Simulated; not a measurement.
# N6H6Gd2, r2SCAN: a self-consistent calculation at fixed positions

Program: an electronic-structure code (development build), plane waves with its own PAW datasets. The cell is a known structure type with other elements put in, then strained and with its atoms displaced. It was generated, and needn't be a real material.

## Input

Lengths are in Å, energies in eV and positions fractional. Keys for the starting density, mixing and convergence are left out.

```yaml
crystal:
  lattice:
    - [3.175502, 5.595024, -0.208996]
    - [-3.305831, 5.67027, -0.180366]
    - [-0.016425, -0.128969, 3.68901]
  atoms:
    - { symbol: "N", position: [0.395196, 0.91846, 0.205665] }
    - { symbol: "N", position: [0.069563, 0.328426, 0.769516] }
    - { symbol: "N", position: [0.689264, 0.400746, 0.251334] }
    - { symbol: "N", position: [0.62896, 0.069493, 0.769982] }
    - { symbol: "N", position: [0.937103, 0.700711, 0.255717] }
    - { symbol: "N", position: [0.315695, 0.605017, 0.728003] }
    - { symbol: H, position: [0.274588, 0.863801, 0.263018] }
    - { symbol: H, position: [0.146928, 0.109878, 0.71119] }
    - { symbol: H, position: [0.871865, 0.266507, 0.237856] }
    - { symbol: H, position: [0.727922, 0.134414, 0.768804] }
    - { symbol: H, position: [0.860299, 0.859437, 0.270602] }
    - { symbol: H, position: [0.125528, 0.723417, 0.723681] }
    - { symbol: Gd, position: [0.344872, 0.331674, 0.239801] }
    - { symbol: Gd, position: [0.671657, 0.668001, 0.720993] }
kpoints:
  mp_grid: { grid: [3, 3, 5], shift: [0.0, 0.5, 0.5] }
magnetization:
  spin_polarized: false
scf:
  occupations: { method: gaussian, width: 0.1328 }
  lower_state_search: standard
hamiltonian:
  pseudopotentials: { kind: paw }
  xc: r2scan
basis:
  ecutwfc: 500
```

## Result

- Free energy: -21077.3696 eV per cell, -1505.5264 eV per atom (its zero depends on the PAW datasets)
- Energy extrapolated to zero smearing: -21077.3169 eV per cell
- Valence electrons: 72
- k-points at the start of the run: 23
- Spin: not polarised

Electrons near each atom are the smooth valence density's integral over a sphere (radii in Å: N 1.02, H 0.66, Gd 1.40). The spheres may overlap, only waves up to 11 Å⁻¹ are summed, and the values aren't ionic charges.

| Atom | Electrons |
|---|---|
| N 1 | 4.81 |
| N 2 | 4.63 |
| N 3 | 4.82 |
| N 4 | 4.94 |
| N 5 | 4.94 |
| N 6 | 4.78 |
| H 7 | 0.92 |
| H 8 | 0.63 |
| H 9 | 0.89 |
| H 10 | 1.16 |
| H 11 | 1.22 |
| H 12 | 0.88 |
| Gd 13 | 15.74 |
| Gd 14 | 15.76 |

Long-wave Fourier components of the smooth valence density, as its integral over the cell times exp(-iG·r), in electrons:

| h k l | d, Å | Re | Im |
|---|---|---|---|
| 0 1 0 | 5.672 | -15.5 | 0.87 |
| 1 1 0 | 5.621 | -14.7 | 1.38 |
| 1 0 0 | 5.558 | -15.4 | 1.21 |
| 0 0 1 | 3.682 | -0.33 | -0.19 |
| 1 2 0 | 3.278 | 12.7 | -0.46 |
| 1 -1 0 | 3.240 | 12.7 | -0.53 |
| 2 1 0 | 3.211 | 12.7 | -1.09 |
| 1 1 -1 | 3.183 | -13.4 | 2.34 |
| 1 0 -1 | 3.132 | 12.8 | -3.21 |
| 0 1 -1 | 3.126 | 14.7 | -2.87 |
| 0 1 1 | 3.052 | -10.4 | -3.03 |
| 1 0 1 | 3.010 | -12.8 | -1.10 |
| 1 1 1 | 2.986 | 11.7 | 0.25 |
| 0 2 0 | 2.836 | -10.2 | 0.90 |

This state isn't known to be the ground state.
